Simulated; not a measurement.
# F6KTl2Mo, PBE: a self-consistent calculation at fixed positions

Program: an electronic-structure code (development build), plane waves with its own PAW datasets. The cell is strained, with displaced atoms. It was generated, and needn't be a real material.

## Input

Lengths are in Å, energies in eV and positions fractional. Keys for the starting density, mixing and convergence are left out.

```yaml
crystal:
  lattice:
    - [-0.042012, 4.455287, 4.399378]
    - [4.375213, -0.002583, 4.359949]
    - [4.380327, 4.420971, -0.007697]
  atoms:
    - { symbol: F, position: [0.783571, 0.232196, 0.214228] }
    - { symbol: F, position: [0.229009, 0.782018, 0.224983] }
    - { symbol: F, position: [0.207683, 0.777894, 0.788813] }
    - { symbol: F, position: [0.748772, 0.255972, 0.75744] }
    - { symbol: F, position: [0.250406, 0.166033, 0.802303] }
    - { symbol: F, position: [0.793629, 0.78528, 0.167688] }
    - { symbol: K, position: [0.525085, 0.497017, 0.462444] }
    - { symbol: Tl, position: [0.236731, 0.278232, 0.244275] }
    - { symbol: Tl, position: [0.731413, 0.703625, 0.793907] }
    - { symbol: Mo, position: [0.04509, 0.00236, 0.97747] }
kpoints:
  mp_grid: { grid: [4, 4, 4], shift: [0.0, 0.0, 0.5] }
magnetization:
  spin_polarized: false
scf:
  occupations: { method: fermi_dirac }
  lower_state_search: "off"
hamiltonian:
  pseudopotentials: { kind: paw }
  xc: pbe
basis:
  ecutwfc: 420
```

## Result

- Free energy: -34233.1220 eV per cell, -3423.3122 eV per atom (its zero depends on the PAW datasets)
- Energy extrapolated to zero smearing: -34232.9644 eV per cell
- Valence electrons: 91
- k-points at the start of the run: 32
- Spin: not polarised

Electrons near each atom are the smooth valence density's integral over a sphere (radii in Å: F 0.96, K 1.40, Tl 1.40, Mo 1.40). The spheres may overlap, only waves up to 11 Å⁻¹ are summed, and the values aren't ionic charges.

| Atom | Electrons |
|---|---|
| F 1 | 6.72 |
| F 2 | 6.75 |
| F 3 | 6.78 |
| F 4 | 6.67 |
| F 5 | 6.97 |
| F 6 | 6.71 |
| K 7 | 8.03 |
| Tl 8 | 11.12 |
| Tl 9 | 11.13 |
| Mo 10 | 14.22 |

Long-wave Fourier components of the smooth valence density, as its integral over the cell times exp(-iG·r), in electrons:

| h k l | d, Å | Re | Im |
|---|---|---|---|
| 1 0 0 | 5.133 | 8.79 | -1.82 |
| 0 0 1 | 5.081 | 16.6 | -0.01 |
| 0 1 0 | 5.072 | 6.74 | 0.02 |
| 1 1 1 | 5.069 | 9.60 | -2.05 |
| 1 0 1 | 4.439 | 10.3 | -2.37 |
| 0 1 1 | 4.399 | 11.0 | 6.85 |
| 1 1 0 | 4.383 | 12.7 | -7.52 |
| 1 -1 0 | 3.138 | 16.0 | -8.23 |
| 2 1 1 | 3.130 | 16.0 | -2.14 |
| 1 0 -1 | 3.122 | 18.0 | -0.20 |
| 1 1 2 | 3.112 | 16.0 | 2.14 |
| 0 1 -1 | 3.108 | 18.4 | 1.22 |
| 1 2 1 | 3.088 | 17.2 | -2.84 |
| 2 0 1 | 2.686 | -1.13 | -2.57 |

This state isn't known to be the ground state.
